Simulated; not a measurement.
# Si4Ta4Rh4, a composed functional: a self-consistent calculation at fixed positions

Program: an electronic-structure code (development build), plane waves with its own PAW datasets. The cell is a slab in vacuum. It was generated, and needn't be a real material.

## Input

Lengths are in Å, energies in eV and positions fractional. Keys for the starting density, mixing and convergence are left out.

```yaml
crystal:
  lattice:
    - [3.79734, 0.0, 0.0]
    - [-0.227839, -7.284849, 0.0]
    - [0.0, 0.0, 22.44228838]
  atoms:
    - { symbol: Si, position: [0.243932, 0.412191, 0.38292393] }
    - { symbol: Si, position: [0.740247, 0.883364, 0.37874926] }
    - { symbol: Si, position: [0.2317, 0.095863, 0.520502] }
    - { symbol: Si, position: [0.720562, 0.630556, 0.51830571] }
    - { symbol: Ta, position: [0.34729, 0.855479, 0.4551739] }
    - { symbol: Ta, position: [0.703986, 0.334389, 0.57160847] }
    - { symbol: Ta, position: [0.347013, 0.636701, 0.59416802] }
    - { symbol: Ta, position: [0.790664, 0.161276, 0.44618224] }
    - { symbol: Rh, position: [0.31631, 0.455523, 0.48349883] }
    - { symbol: Rh, position: [0.814027, 0.959381, 0.5502193] }
    - { symbol: Rh, position: [0.278954, 0.03204, 0.62125075] }
    - { symbol: Rh, position: [0.739528, 0.580875, 0.40289951] }
kpoints:
  mp_grid: { grid: [5, 3, 1], shift: [0.5, 0.5, 0.0] }
magnetization:
  spin_polarized: false
scf:
  occupations: { method: gaussian, width: 0.021 }
  lower_state_search: "off"
hamiltonian:
  pseudopotentials: { kind: paw }
  xc:
    exchange: { pbe: { weight: 1.0, kappa: 0.616, mu: 0.2658 } }
    correlation: pbe
efield:
  axis: 3
  dipole_correction: true
  amplitude: 0.159
basis:
  ecutwfc: 420
```

## Result

- Free energy: -68222.3879 eV per cell, -5685.1990 eV per atom (its zero depends on the PAW datasets)
- Energy extrapolated to zero smearing: -68222.3853 eV per cell
- Valence electrons: 136
- k-points at the start of the run: 8
- Spin: not polarised

Electrons near each atom are the smooth valence density's integral over a sphere (radii in Å: Si 1.40, Ta 1.40, Rh 1.40). The spheres may overlap, only waves up to 11 Å⁻¹ are summed, and the values aren't ionic charges.

| Atom | Electrons |
|---|---|
| Si 1 | 3.66 |
| Si 2 | 3.73 |
| Si 3 | 5.12 |
| Si 4 | 4.57 |
| Ta 5 | 11.53 |
| Ta 6 | 11.22 |
| Ta 7 | 11.22 |
| Ta 8 | 11.28 |
| Rh 9 | 16.84 |
| Rh 10 | 16.94 |
| Rh 11 | 16.28 |
| Rh 12 | 16.65 |

Long-wave Fourier components of the smooth valence density, as its integral over the cell times exp(-iG·r), in electrons:

| h k l | d, Å | Re | Im |
|---|---|---|---|
| 0 0 1 | 22.442 | -119 | 5.94 |
| 0 0 2 | 11.221 | 75.6 | -8.46 |
| 0 0 3 | 7.481 | -25.8 | 6.02 |
| 0 1 0 | 7.285 | 1.74 | 3.21 |
| 0 1 1 | 6.929 | 3.38 | 12.1 |
| 0 1 -1 | 6.929 | -4.55 | -16.2 |
| 0 1 2 | 6.110 | -7.66 | -22.0 |
| 0 1 -2 | 6.110 | 3.91 | 20.4 |
| 0 0 4 | 5.611 | -11.4 | 0.20 |
| 0 1 3 | 5.219 | 8.09 | 22.4 |
| 0 1 -3 | 5.219 | -1.15 | -14.1 |
| 0 0 5 | 4.489 | 27.2 | -6.97 |
| 0 1 4 | 4.445 | -4.10 | -14.9 |
| 0 1 -4 | 4.445 | -1.58 | 1.83 |

This state isn't known to be the ground state.
